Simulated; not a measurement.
# BYRh3, a composed functional: a self-consistent calculation at fixed positions

Program: an electronic-structure code (development build), plane waves with its own PAW datasets. The cell is a known structure type with other elements put in, at an estimated volume. It was generated, and needn't be a real material.

## Input

Lengths are in Å, energies in eV and positions fractional. Keys for the starting density, mixing and convergence are left out.

```yaml
crystal:
  lattice:
    - [4.108638, 0.0, 0.0]
    - [0.0, 4.108638, 0.0]
    - [0.0, 0.0, 4.108638]
  atoms:
    - { symbol: B, position: [0.5, 0.5, 0.5] }
    - { symbol: "Y", position: [0.0, 0.0, 0.0] }
    - { symbol: Rh, position: [0.0, 0.5, 0.5] }
    - { symbol: Rh, position: [0.5, 0.0, 0.5] }
    - { symbol: Rh, position: [0.5, 0.5, 0.0] }
kpoints:
  mp_grid: { grid: [3, 3, 3], shift: [0, 0, 0] }
magnetization:
  spin_polarized: false
scf:
  occupations: { method: fermi_dirac }
hamiltonian:
  pseudopotentials: { kind: paw }
  xc:
    exchange: pbe
    correlation: pbe
    exx: { coeff: 0.445, omega: 0.137 }
basis:
  ecutwfc: 420
```

## Result

The hybrid ran on the mesh above. Its free energy and density were then corrected to a 5×5×5 mesh, by adding the change that a PBE run showed between the two meshes.

- Free energy: -23233.4484 eV per cell, -4646.6897 eV per atom (its zero depends on the PAW datasets)
- Valence electrons: 65
- k-points at the start of the run: 4
- Spin: not polarised

Electrons near each atom are the smooth valence density's integral over a sphere (radii in Å: B 1.15, Y 1.40, Rh 1.40). The spheres may overlap, only waves up to 11 Å⁻¹ are summed, and the values aren't ionic charges.

| Atom | Electrons |
|---|---|
| B 1 | 3.57 |
| Y 2 | 8.95 |
| Rh 3 | 16.67 |
| Rh 4 | 16.67 |
| Rh 5 | 16.67 |

Long-wave Fourier components of the smooth valence density, as its integral over the cell times exp(-iG·r), in electrons:

| h k l | d, Å | Re | Im |
|---|---|---|---|
| 0 0 1 | 4.109 | -8.05 | 0.00 |
| 0 1 0 | 4.109 | -8.05 | 0.00 |
| 1 0 0 | 4.109 | -8.05 | 0.00 |
| 0 1 1 | 2.905 | -4.22 | 0.00 |
| 0 1 -1 | 2.905 | -4.22 | 0.00 |
| 1 0 1 | 2.905 | -4.22 | 0.00 |
| 1 0 -1 | 2.905 | -4.22 | 0.00 |
| 1 1 0 | 2.905 | -4.22 | 0.00 |
| 1 -1 0 | 2.905 | -4.22 | 0.00 |
| 1 1 1 | 2.372 | 28.2 | 0.00 |
| 1 1 -1 | 2.372 | 28.2 | 0.00 |
| 1 -1 1 | 2.372 | 28.2 | 0.00 |
| 1 -1 -1 | 2.372 | 28.2 | 0.00 |
| 0 0 2 | 2.054 | 24.2 | 0.00 |

This state isn't known to be the ground state.
